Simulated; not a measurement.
# Cu2O4H4, a composed functional: a self-consistent calculation at fixed positions

Program: an electronic-structure code (development build), plane waves with its own PAW datasets. The cell matches entry 9007849 of the Crystallography Open Database, at 1.043 times its volume per atom.

## Input

Lengths are in Å, energies in eV and positions fractional. Keys for the starting density, mixing and convergence are left out.

```yaml
crystal:
  lattice:
    - [2.989006, 0.0, 0.0]
    - [1.494503, -5.371813, 0.0]
    - [0.0, 0.0, -5.331143]
  atoms:
    - { symbol: Cu, position: [0.182, 0.636, 0.75] }
    - { symbol: Cu, position: [0.818, 0.364, 0.25] }
    - { symbol: O, position: [0.5583, 0.8834, 0.7466] }
    - { symbol: O, position: [0.4417, 0.1166, 0.2466] }
    - { symbol: O, position: [0.7994, 0.4012, 0.8033] }
    - { symbol: O, position: [0.2006, 0.5988, 0.3033] }
    - { symbol: H, position: [0.5058, 0.9884, 0.5882] }
    - { symbol: H, position: [0.4942, 0.0116, 0.0882] }
    - { symbol: H, position: [0.9001, 0.1998, 0.8086] }
    - { symbol: H, position: [0.0999, 0.8002, 0.3086] }
kpoints:
  mp_grid: { grid: [4, 2, 2], shift: [0, 0, 0] }
magnetization:
  spin_polarized: false
scf:
  occupations: { method: methfessel_paxton, width: 0.0391 }
hamiltonian:
  pseudopotentials: { kind: paw }
  xc:
    exchange: pbe
    correlation: pbe
    exx: [{ coeff: 0.262, omega: 0.966 }, { coeff: 0.034 }]
basis:
  ecutwfc: 420
```

## Result

The hybrid ran on the mesh above. Its free energy and density were then corrected to a 6×4×4 mesh, by adding the change that a PBE run showed between the two meshes.

- Free energy: -15576.5088 eV per cell, -1557.6509 eV per atom (its zero depends on the PAW datasets)
- Valence electrons: 66
- k-points at the start of the run: 12
- Spin: not polarised

Electrons near each atom are the smooth valence density's integral over a sphere (radii in Å: Cu 1.40, O 0.95, H 0.66). The spheres may overlap, only waves up to 11 Å⁻¹ are summed, and the values aren't ionic charges.

| Atom | Electrons |
|---|---|
| Cu 1 | 18.83 |
| Cu 2 | 18.83 |
| O 3 | 5.80 |
| O 4 | 5.80 |
| O 5 | 5.74 |
| O 6 | 5.74 |
| H 7 | 0.93 |
| H 8 | 0.93 |
| H 9 | 0.79 |
| H 10 | 0.79 |

Long-wave Fourier components of the smooth valence density, as its integral over the cell times exp(-iG·r), in electrons:

| h k l | d, Å | Re | Im |
|---|---|---|---|
| 0 1 0 | 5.372 | -21.4 | 0.00 |
| 0 1 1 | 3.784 | -24.0 | -2.62 |
| 0 1 -1 | 3.784 | 24.0 | -2.62 |
| 1 0 0 | 2.880 | 6.09 | 0.00 |
| 1 1 0 | 2.880 | 6.09 | 0.00 |
| 0 2 0 | 2.686 | -0.07 | 0.00 |
| 0 0 2 | 2.666 | -42.3 | 4.48 |
| 1 0 1 | 2.534 | 13.9 | 2.51 |
| 1 0 -1 | 2.534 | -13.9 | 2.51 |
| 1 1 1 | 2.534 | -14.0 | -2.51 |
| 1 1 -1 | 2.534 | 14.0 | -2.51 |
| 0 2 1 | 2.399 | 11.8 | 1.89 |
| 0 2 -1 | 2.399 | -11.8 | 1.89 |
| 0 1 2 | 2.388 | 16.2 | -4.45 |

This state isn't known to be the ground state.
